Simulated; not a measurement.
# Si2Te2Cu2, LDA +U with spin-orbit coupling: a self-consistent calculation at fixed positions

Program: an electronic-structure code (development build), plane waves with its own PAW datasets. The cell is a known structure type with other elements put in, at an estimated volume. It was generated, and needn't be a real material.

## Input

Lengths are in Å, energies in eV and positions fractional. Keys for the starting density, mixing and convergence are left out.

```yaml
crystal:
  lattice:
    - [3.72114954, 0.0, 0.0]
    - [0.0, 3.72114954, 0.0]
    - [0.0, 0.0, 8.58410908]
  atoms:
    - { symbol: Si, position: [0.0, 0.0, 0.0] }
    - { symbol: Si, position: [0.5, 0.5, 0.0] }
    - { symbol: Te, position: [0.5, 0.0, 0.6219] }
    - { symbol: Te, position: [0.0, 0.5, 0.3781] }
    - { symbol: Cu, position: [0.5, 0.0, 0.2574], spin: 1, spin_axis: [1.0, 0.0, 0.0] }
    - { symbol: Cu, position: [0.0, 0.5, 0.7426], spin: 1, spin_axis: [-0.5, 0.86602, 0.0] }
kpoints:
  mp_grid: { grid: [5, 5, 2], shift: [0.5, 0.5, 0.5] }
magnetization:
  noncollinear: true
  spin_orbit: true
scf:
  occupations: { method: cold, width: 0.0556 }
hamiltonian:
  pseudopotentials: { kind: paw_fr }
  xc: lda
  hubbard:
    projectors: all-electron-ortho-atomic
    sites: [{ species: Cu, l: d, u_eff: 1.37 }]
basis:
  ecutwfc: 420
```

## Result

- Free energy: -27985.9594 eV per cell, -4664.3266 eV per atom (its zero depends on the PAW datasets)
- Energy extrapolated to zero smearing: -27985.9580 eV per cell
- Valence electrons: 78
- k-points at the start of the run: 25
- Spin: spinor wavefunctions, with every site's spin moment under 0.01 μB

Electrons near each atom are the smooth valence density's integral over a sphere (radii in Å: Si 1.40, Te 1.40, Cu 1.40). The spheres may overlap, only waves up to 11 Å⁻¹ are summed, and the values aren't ionic charges.

| Atom | Electrons |
|---|---|
| Si 1 | 3.05 |
| Si 2 | 3.05 |
| Te 3 | 14.04 |
| Te 4 | 14.04 |
| Cu 5 | 18.37 |
| Cu 6 | 18.37 |

Eigenvalues of the Hubbard occupation matrices (spin and orbital together):

- Cu 5 3d: 0.96 0.97 0.97 0.97 0.97 0.97 0.99 0.99 0.99 0.99
- Cu 6 3d: 0.96 0.97 0.97 0.97 0.97 0.97 0.99 0.99 0.99 0.99

Long-wave Fourier components of the smooth valence density, as its integral over the cell times exp(-iG·r), in electrons:

| h k l | d, Å | Re | Im |
|---|---|---|---|
| 0 0 1 | 8.584 | -16.2 | 0.00 |
| 0 0 2 | 4.292 | -27.7 | 0.00 |
| 0 1 1 | 3.414 | 0.00 | -16.3 |
| 0 1 -1 | 3.414 | 0.00 | 16.3 |
| 1 0 1 | 3.414 | 0.00 | 16.3 |
| 1 0 -1 | 3.414 | 0.00 | -16.3 |
| 0 0 3 | 2.861 | 17.7 | 0.00 |
| 0 1 2 | 2.812 | 0.00 | -15.0 |
| 0 1 -2 | 2.812 | 0.00 | 15.0 |
| 1 0 2 | 2.812 | 0.00 | 15.0 |
| 1 0 -2 | 2.812 | 0.00 | -15.0 |
| 1 1 0 | 2.631 | -42.6 | 0.00 |
| 1 -1 0 | 2.631 | -42.6 | 0.00 |
| 1 1 1 | 2.516 | 13.5 | 0.00 |

This state isn't known to be the ground state.
